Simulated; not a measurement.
# Al2F2Br2, a composed functional: a self-consistent calculation at fixed positions

Program: an electronic-structure code (development build), plane waves with its own PAW datasets. The cell is a known structure type with other elements put in, at an estimated volume. It was generated, and needn't be a real material.

## Input

Lengths are in Å, energies in eV and positions fractional. Keys for the starting density, mixing and convergence are left out.

```yaml
crystal:
  lattice:
    - [3.818203, 0.0, 0.0]
    - [0.0, 3.807655, 0.0]
    - [0.0, 0.0, 8.089949]
  atoms:
    - { symbol: Al, position: [0.0, 0.5, 0.07] }
    - { symbol: Al, position: [0.5, 0.0, 0.93] }
    - { symbol: F, position: [0.0, 0.0, 0.94] }
    - { symbol: F, position: [0.5, 0.5, 0.06] }
    - { symbol: Br, position: [0.0, 0.0, 0.3] }
    - { symbol: Br, position: [0.5, 0.5, 0.7] }
kpoints:
  mp_grid: { grid: [5, 5, 3], shift: [0.0, 0.5, 0.0] }
magnetization:
  spin_polarized: false
scf:
  occupations: { method: fermi_dirac }
  lower_state_search: "off"
hamiltonian:
  pseudopotentials: { kind: paw }
  xc: { exchange: r2scan, correlation: pbe }
basis:
  ecutwfc: 500
```

## Result

- Free energy: -8285.9860 eV per cell, -1380.9977 eV per atom (its zero depends on the PAW datasets)
- Energy extrapolated to zero smearing: -8285.9477 eV per cell
- Valence electrons: 34
- k-points at the start of the run: 18
- Spin: not polarised

Electrons near each atom are the smooth valence density's integral over a sphere (radii in Å: Al 1.40, F 0.96, Br 1.40). The spheres may overlap, only waves up to 11 Å⁻¹ are summed, and the values aren't ionic charges.

| Atom | Electrons |
|---|---|
| Al 1 | 2.47 |
| Al 2 | 2.47 |
| F 3 | 6.84 |
| F 4 | 6.84 |
| Br 5 | 6.13 |
| Br 6 | 6.13 |

Long-wave Fourier components of the smooth valence density, as its integral over the cell times exp(-iG·r), in electrons:

| h k l | d, Å | Re | Im |
|---|---|---|---|
| 0 0 1 | 8.090 | 12.7 | 0.00 |
| 0 0 2 | 4.045 | 3.09 | 0.00 |
| 1 0 1 | 3.453 | 0.00 | -3.14 |
| 1 0 -1 | 3.453 | 0.00 | 3.14 |
| 0 1 1 | 3.445 | 0.00 | -2.20 |
| 0 1 -1 | 3.445 | 0.00 | 2.20 |
| 1 0 2 | 2.777 | 0.00 | 9.43 |
| 1 0 -2 | 2.777 | 0.00 | -9.43 |
| 0 1 2 | 2.772 | 0.00 | 10.2 |
| 0 1 -2 | 2.772 | 0.00 | -10.2 |
| 0 0 3 | 2.697 | 8.08 | 0.00 |
| 1 1 0 | 2.696 | 14.3 | 0.00 |
| 1 -1 0 | 2.696 | 14.3 | 0.00 |
| 1 1 1 | 2.558 | 7.71 | 0.00 |

This state isn't known to be the ground state.
